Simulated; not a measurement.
# Cs2Gd2Mn2Se6, PBE: a self-consistent calculation at fixed positions

Program: an electronic-structure code (development build), plane waves with its own PAW datasets. The cell is strained, with displaced atoms. It was generated, and needn't be a real material.

## Input

Lengths are in Å, energies in eV and positions fractional. Keys for the starting density, mixing and convergence are left out.

```yaml
crystal:
  lattice:
    - [4.260488, 0.013172, -0.02049]
    - [2.105736, -7.824077, -0.058516]
    - [0.053881, -0.068224, -11.205159]
  atoms:
    - { symbol: Cs, position: [0.743802, 0.496172, 0.729426] }
    - { symbol: Cs, position: [0.306634, 0.461684, 0.238409] }
    - { symbol: Gd, position: [0.919982, 0.023125, 0.007988] }
    - { symbol: Gd, position: [0.038052, 0.017851, 0.508452] }
    - { symbol: Mn, position: [0.428928, 0.030816, 0.763444] }
    - { symbol: Mn, position: [0.565811, 0.946157, 0.265433] }
    - { symbol: Se, position: [0.389576, 0.223284, 0.936064] }
    - { symbol: Se, position: [0.675996, 0.772917, 0.427419] }
    - { symbol: Se, position: [0.539896, 0.801304, 0.072515] }
    - { symbol: Se, position: [0.374143, 0.227676, 0.579439] }
    - { symbol: Se, position: [0.978431, 0.887207, 0.752332] }
    - { symbol: Se, position: [0.942878, 0.115845, 0.21181] }
kpoints:
  mp_grid: { grid: [5, 3, 2], shift: [0.0, 0.5, 0.5] }
magnetization:
  spin_polarized: false
scf:
  occupations: { method: fermi_dirac }
  lower_state_search: "off"
hamiltonian:
  pseudopotentials: { kind: paw }
  xc: pbe
basis:
  ecutwfc: 420
```

## Result

- Free energy: -70614.6523 eV per cell, -5884.5544 eV per atom (its zero depends on the PAW datasets)
- Energy extrapolated to zero smearing: -70613.7071 eV per cell
- Valence electrons: 180
- k-points at the start of the run: 15
- Spin: not polarised

Electrons near each atom are the smooth valence density's integral over a sphere (radii in Å: Cs 1.40, Gd 1.40, Mn 1.40, Se 1.40). The spheres may overlap, only waves up to 11 Å⁻¹ are summed, and the values aren't ionic charges.

| Atom | Electrons |
|---|---|
| Cs 1 | 6.70 |
| Cs 2 | 6.69 |
| Gd 3 | 16.11 |
| Gd 4 | 15.85 |
| Mn 5 | 14.42 |
| Mn 6 | 14.46 |
| Se 7 | 15.14 |
| Se 8 | 15.10 |
| Se 9 | 15.04 |
| Se 10 | 15.11 |
| Se 11 | 15.13 |
| Se 12 | 15.22 |

Long-wave Fourier components of the smooth valence density, as its integral over the cell times exp(-iG·r), in electrons:

| h k l | d, Å | Re | Im |
|---|---|---|---|
| 0 0 1 | 11.204 | 3.98 | 0.30 |
| 0 1 0 | 7.830 | 79.0 | -4.96 |
| 0 1 1 | 6.455 | 17.6 | -4.67 |
| 0 1 -1 | 6.381 | -6.12 | -4.38 |
| 0 0 2 | 5.602 | -0.45 | -8.72 |
| 0 1 2 | 4.583 | -6.36 | -7.59 |
| 0 1 -2 | 4.530 | 8.43 | -2.60 |
| 1 0 0 | 4.117 | -12.3 | 6.74 |
| 1 1 0 | 4.104 | -17.3 | 4.19 |
| 0 2 0 | 3.915 | 10.4 | 2.16 |
| 1 0 1 | 3.872 | 12.8 | 4.06 |
| 1 1 1 | 3.870 | -5.91 | 0.17 |
| 1 0 -1 | 3.857 | -23.0 | -0.86 |
| 1 1 -1 | 3.838 | 21.5 | 6.62 |

This state isn't known to be the ground state.
